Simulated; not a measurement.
# K2OsCl6, r2SCAN: a self-consistent calculation at fixed positions

Program: an electronic-structure code (development build), plane waves with its own PAW datasets. The cell is a slab in vacuum. It was generated, and needn't be a real material.

## Input

Lengths are in Å, energies in eV and positions fractional. Keys for the starting density, mixing and convergence are left out.

```yaml
crystal:
  lattice:
    - [6.677728, 0.0, 0.0]
    - [3.795255, 6.153743, 0.0]
    - [0.0, 0.0, 20.34264437]
  atoms:
    - { symbol: K, position: [0.56404, 0.468587, 0.58215855] }
    - { symbol: K, position: [0.92454, 0.820245, 0.42481325] }
    - { symbol: Os, position: [0.118232, 0.184779, 0.49064874] }
    - { symbol: Cl, position: [0.50805, 0.999996, 0.57763141] }
    - { symbol: Cl, position: [0.350962, 0.30822, 0.42376114] }
    - { symbol: Cl, position: [0.855917, 0.287711, 0.41784145] }
    - { symbol: Cl, position: [0.036498, 0.011053, 0.57204854] }
    - { symbol: Cl, position: [0.064295, 0.503157, 0.56929332] }
    - { symbol: Cl, position: [0.35375, 0.836521, 0.41990492] }
kpoints:
  mp_grid: { grid: [3, 3, 1], shift: [0.5, 0.5, 0.0] }
magnetization:
  spin_polarized: false
scf:
  occupations: { method: fermi_dirac }
  lower_state_search: "off"
hamiltonian:
  pseudopotentials: { kind: paw }
  xc: r2scan
efield:
  axis: 3
  dipole_correction: true
  amplitude: 0.065
basis:
  ecutwfc: 500
```

## Result

- Free energy: -20992.7981 eV per cell, -2332.5331 eV per atom (its zero depends on the PAW datasets)
- Energy extrapolated to zero smearing: -20992.6537 eV per cell
- Valence electrons: 76
- k-points at the start of the run: 5
- Spin: not polarised

Electrons near each atom are the smooth valence density's integral over a sphere (radii in Å: K 1.40, Os 1.40, Cl 1.28). The spheres may overlap, only waves up to 11 Å⁻¹ are summed, and the values aren't ionic charges.

| Atom | Electrons |
|---|---|
| K 1 | 7.78 |
| K 2 | 7.80 |
| Os 3 | 14.63 |
| Cl 4 | 6.13 |
| Cl 5 | 6.17 |
| Cl 6 | 6.39 |
| Cl 7 | 6.23 |
| Cl 8 | 6.13 |
| Cl 9 | 6.17 |

Long-wave Fourier components of the smooth valence density, as the integral over the cell of the density times exp(-iG·r), in electrons:

| h k l | d, Å | Re | Im |
|---|---|---|---|
| 0 0 1 | 20.343 | -68.1 | -1.33 |
| 0 0 2 | 10.171 | 47.0 | 2.25 |
| 0 0 3 | 6.781 | -20.1 | -2.59 |
| 0 1 0 | 6.154 | 6.98 | -13.7 |
| 1 1 0 | 6.047 | -0.80 | -11.0 |
| 0 1 1 | 5.890 | -6.49 | 11.1 |
| 0 1 -1 | 5.890 | -6.92 | 15.5 |
| 1 1 1 | 5.796 | 1.58 | 10.6 |
| 1 1 -1 | 5.796 | 1.11 | 11.0 |
| 1 0 0 | 5.684 | 11.2 | -11.1 |
| 1 0 1 | 5.474 | -12.4 | 7.62 |
| 1 0 -1 | 5.474 | -9.89 | 13.9 |
| 0 1 2 | 5.265 | 5.67 | -8.14 |
| 0 1 -2 | 5.265 | 6.32 | -15.9 |

This state isn't known to be the ground state.
